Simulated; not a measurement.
# CaTl3, a composed functional: a self-consistent calculation at fixed positions

Program: an electronic-structure code (development build), plane waves with its own PAW datasets. The cell is disordered. It was generated, and needn't be a real material.

## Input

Lengths are in Å, energies in eV and positions fractional. Keys for the starting density, mixing and convergence are left out.

```yaml
crystal:
  lattice:
    - [5.316594, -0.7082, 0.204959]
    - [-0.483215, 4.501084, -0.14094]
    - [-0.215406, -0.609149, 5.278352]
  atoms:
    - { symbol: Ca, position: [0.310334, 0.963673, 0.382013] }
    - { symbol: Tl, position: [0.817767, 0.975937, 0.026095] }
    - { symbol: Tl, position: [0.875284, 0.381275, 0.598768] }
    - { symbol: Tl, position: [0.35319, 0.402539, 0.933356] }
kpoints:
  mp_grid: { grid: [4, 4, 4], shift: [0.5, 0.5, 0.0] }
magnetization:
  spin_polarized: false
scf:
  occupations: { method: fermi_dirac, width: 0.118 }
  lower_state_search: "off"
hamiltonian:
  pseudopotentials: { kind: paw }
  xc: { exchange: r2scan, correlation: pbesol }
basis:
  ecutwfc: 500
```

## Result

- Free energy: -36244.4140 eV per cell, -9061.1035 eV per atom (its zero depends on the PAW datasets)
- Energy extrapolated to zero smearing: -36244.3657 eV per cell
- Valence electrons: 49
- k-points at the start of the run: 32
- Spin: not polarised

Electrons near each atom are the smooth valence density's integral over a sphere (radii in Å: Ca 1.40, Tl 1.40). The spheres may overlap, only waves up to 11 Å⁻¹ are summed, and the values aren't ionic charges.

| Atom | Electrons |
|---|---|
| Ca 1 | 8.36 |
| Tl 2 | 11.30 |
| Tl 3 | 11.31 |
| Tl 4 | 11.33 |

Long-wave Fourier components of the smooth valence density, as its integral over the cell times exp(-iG·r), in electrons:

| h k l | d, Å | Re | Im |
|---|---|---|---|
| 0 0 1 | 5.264 | 5.51 | 3.25 |
| 1 0 0 | 5.212 | 2.44 | 1.23 |
| 0 1 0 | 4.355 | 1.59 | -8.78 |
| 1 -1 0 | 3.820 | 0.56 | 4.11 |
| 1 0 -1 | 3.744 | -0.84 | -1.47 |
| 1 0 1 | 3.665 | -7.78 | 3.40 |
| 0 1 -1 | 3.616 | -4.06 | 12.2 |
| 1 -1 1 | 3.265 | 16.3 | 12.3 |
| 0 1 1 | 3.144 | 7.54 | -10.1 |
| 1 1 0 | 3.007 | 0.98 | 1.27 |
| 1 -1 -1 | 2.944 | 20.1 | 10.8 |
| 1 1 -1 | 2.744 | 4.08 | 20.2 |
| 0 0 2 | 2.632 | 11.8 | 1.73 |
| 2 0 0 | 2.606 | -8.99 | 19.1 |

This state isn't known to be the ground state.
